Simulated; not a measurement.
# Cu4S8Yb4, PBE: a self-consistent calculation at fixed positions

Program: an electronic-structure code (development build), plane waves with its own PAW datasets. The cell is strained, with displaced atoms. It was generated, and needn't be a real material.

## Input

Lengths are in Å, energies in eV and positions fractional. Keys for the starting density, mixing and convergence are left out.

```yaml
crystal:
  lattice:
    - [13.256373, 0.113132, -0.069761]
    - [0.033623, 3.862354, -0.046583]
    - [-0.033006, -0.074158, 6.165822]
  atoms:
    - { symbol: Cu, position: [0.440506, 0.245053, 0.417823] }
    - { symbol: Cu, position: [0.025128, 0.786851, 0.922192] }
    - { symbol: Cu, position: [0.933886, 0.206555, 0.124251] }
    - { symbol: Cu, position: [0.57399, 0.739373, 0.618708] }
    - { symbol: S, position: [0.297532, 0.294036, 0.237154] }
    - { symbol: S, position: [0.209075, 0.683117, 0.724176] }
    - { symbol: S, position: [0.767572, 0.178323, 0.269676] }
    - { symbol: S, position: [0.691372, 0.763222, 0.779784] }
    - { symbol: Yb, position: [0.151072, 0.245293, 0.455054] }
    - { symbol: Yb, position: [0.355499, 0.63629, 0.982675] }
    - { symbol: Yb, position: [0.638939, 0.313605, 0.04643] }
    - { symbol: Yb, position: [0.882233, 0.705143, 0.495665] }
    - { symbol: S, position: [0.469083, 0.307021, 0.751439] }
    - { symbol: S, position: [0.057228, 0.708711, 0.299115] }
    - { symbol: S, position: [0.935683, 0.216113, 0.701294] }
    - { symbol: S, position: [0.548487, 0.684864, 0.262259] }
kpoints:
  mp_grid: { grid: [2, 5, 3], shift: [0.5, 0.5, 0.0] }
magnetization:
  spin_polarized: false
scf:
  occupations: { method: fermi_dirac }
  lower_state_search: "off"
hamiltonian:
  pseudopotentials: { kind: paw }
  xc: pbe
basis:
  ecutwfc: 420
```

## Result

- Free energy: -88908.5524 eV per cell, -5556.7845 eV per atom (its zero depends on the PAW datasets)
- Energy extrapolated to zero smearing: -88908.1612 eV per cell
- Valence electrons: 220
- k-points at the start of the run: 15
- Spin: not polarised

Electrons near each atom are the smooth valence density's integral over a sphere (radii in Å: Cu 1.40, S 1.32, Yb 1.40). The spheres may overlap, only waves up to 11 Å⁻¹ are summed, and the values aren't ionic charges.

| Atom | Electrons |
|---|---|
| Cu 1 | 18.79 |
| Cu 2 | 18.34 |
| Cu 3 | 18.38 |
| Cu 4 | 19.27 |
| S 5 | 5.76 |
| S 6 | 5.44 |
| S 7 | 5.53 |
| S 8 | 5.92 |
| Yb 9 | 22.36 |
| Yb 10 | 22.41 |
| Yb 11 | 22.52 |
| Yb 12 | 22.28 |
| S 13 | 5.61 |
| S 14 | 5.55 |
| S 15 | 5.51 |
| S 16 | 5.58 |

Long-wave Fourier components of the smooth valence density, as its integral over the cell times exp(-iG·r), in electrons:

| h k l | d, Å | Re | Im |
|---|---|---|---|
| 1 0 0 | 13.254 | 0.80 | 3.29 |
| 2 0 0 | 6.627 | 37.1 | 3.55 |
| 0 0 1 | 6.164 | -3.79 | -11.3 |
| 1 0 -1 | 5.612 | -3.33 | 10.9 |
| 1 0 1 | 5.567 | -4.89 | -2.79 |
| 2 0 -1 | 4.537 | -13.6 | -0.70 |
| 2 0 1 | 4.491 | 10.4 | 6.31 |
| 3 0 0 | 4.418 | 14.4 | 22.4 |
| 0 1 0 | 3.861 | -20.4 | -3.69 |
| 1 1 0 | 3.724 | 12.6 | 12.3 |
| 1 -1 0 | 3.690 | 25.3 | -1.61 |
| 3 0 -1 | 3.609 | 87.8 | -8.00 |
| 3 0 1 | 3.574 | 78.1 | 1.56 |
| 2 1 0 | 3.361 | -3.63 | 4.12 |

This state isn't known to be the ground state.
